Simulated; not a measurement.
# Pb8Li4Re2, a composed functional: a self-consistent calculation at fixed positions

Program: an electronic-structure code (development build), plane waves with its own PAW datasets. The cell is a known structure type with other elements put in, at an estimated volume. It was generated, and needn't be a real material.

## Input

Lengths are in Å, energies in eV and positions fractional. Keys for the starting density, mixing and convergence are left out.

```yaml
crystal:
  lattice:
    - [0.0, 5.43289275, 5.43289275]
    - [5.43289275, 0.0, 5.43289275]
    - [5.43289275, 5.43289275, 0.0]
  atoms:
    - { symbol: Pb, position: [0.25286, 0.25286, 0.25286] }
    - { symbol: Pb, position: [0.25858, 0.74714, 0.74714] }
    - { symbol: Pb, position: [0.25286, 0.25286, 0.74142] }
    - { symbol: Pb, position: [0.74714, 0.25858, 0.74714] }
    - { symbol: Pb, position: [0.74142, 0.25286, 0.25286] }
    - { symbol: Pb, position: [0.74714, 0.74714, 0.74714] }
    - { symbol: Pb, position: [0.25286, 0.74142, 0.25286] }
    - { symbol: Pb, position: [0.74714, 0.74714, 0.25858] }
    - { symbol: Li, position: [0.5, 0.5, 0.5] }
    - { symbol: Li, position: [0.0, 0.5, 0.5] }
    - { symbol: Li, position: [0.5, 0.5, 0.0] }
    - { symbol: Li, position: [0.5, 0.0, 0.5] }
    - { symbol: Re, position: [0.125, 0.125, 0.125] }
    - { symbol: Re, position: [0.875, 0.875, 0.875] }
kpoints:
  mp_grid: { grid: [3, 3, 3], shift: [0.0, 0.0, 0.0] }
magnetization:
  spin_polarized: false
scf:
  occupations: { method: cold, width: 0.0322 }
  lower_state_search: "off"
hamiltonian:
  pseudopotentials: { kind: paw }
  xc: { exchange: r2scan, correlation: pbesol }
basis:
  ecutwfc: 500
```

## Result

- Free energy: -118079.2294 eV per cell, -8434.2307 eV per atom (its zero depends on the PAW datasets)
- Energy extrapolated to zero smearing: -118079.2288 eV per cell
- Valence electrons: 154
- k-points at the start of the run: 4
- Spin: not polarised

Electrons near each atom are the smooth valence density's integral over a sphere (radii in Å: Pb 1.40, Li 1.40, Re 1.40). The spheres may overlap, only waves up to 11 Å⁻¹ are summed, and the values aren't ionic charges.

| Atom | Electrons |
|---|---|
| Pb 1 | 12.29 |
| Pb 2 | 12.29 |
| Pb 3 | 12.29 |
| Pb 4 | 12.29 |
| Pb 5 | 12.29 |
| Pb 6 | 12.29 |
| Pb 7 | 12.29 |
| Pb 8 | 12.29 |
| Li 9 | 3.00 |
| Li 10 | 3.00 |
| Li 11 | 3.00 |
| Li 12 | 3.00 |
| Re 13 | 14.28 |
| Re 14 | 14.28 |

Long-wave Fourier components of the smooth valence density, as its integral over the cell times exp(-iG·r), in electrons:

| h k l | d, Å | Re | Im |
|---|---|---|---|
| 0 0 1 | 6.273 | 10.7 | 0.00 |
| 0 1 0 | 6.273 | 10.7 | 0.00 |
| 1 0 0 | 6.273 | 10.7 | 0.00 |
| 1 1 1 | 6.273 | -10.7 | 0.00 |
| 0 1 -1 | 3.842 | 21.1 | 0.00 |
| 1 0 -1 | 3.842 | 21.1 | 0.00 |
| 1 1 2 | 3.842 | -21.1 | 0.00 |
| 1 2 1 | 3.842 | -21.1 | 0.00 |
| 1 -1 0 | 3.842 | 21.1 | 0.00 |
| 2 1 1 | 3.842 | -21.1 | 0.00 |
| 0 1 2 | 3.276 | -16.0 | 0.00 |
| 0 2 1 | 3.276 | -16.0 | 0.00 |
| 1 0 2 | 3.276 | -16.0 | 0.00 |
| 1 1 -1 | 3.276 | 16.0 | 0.00 |

This state isn't known to be the ground state.
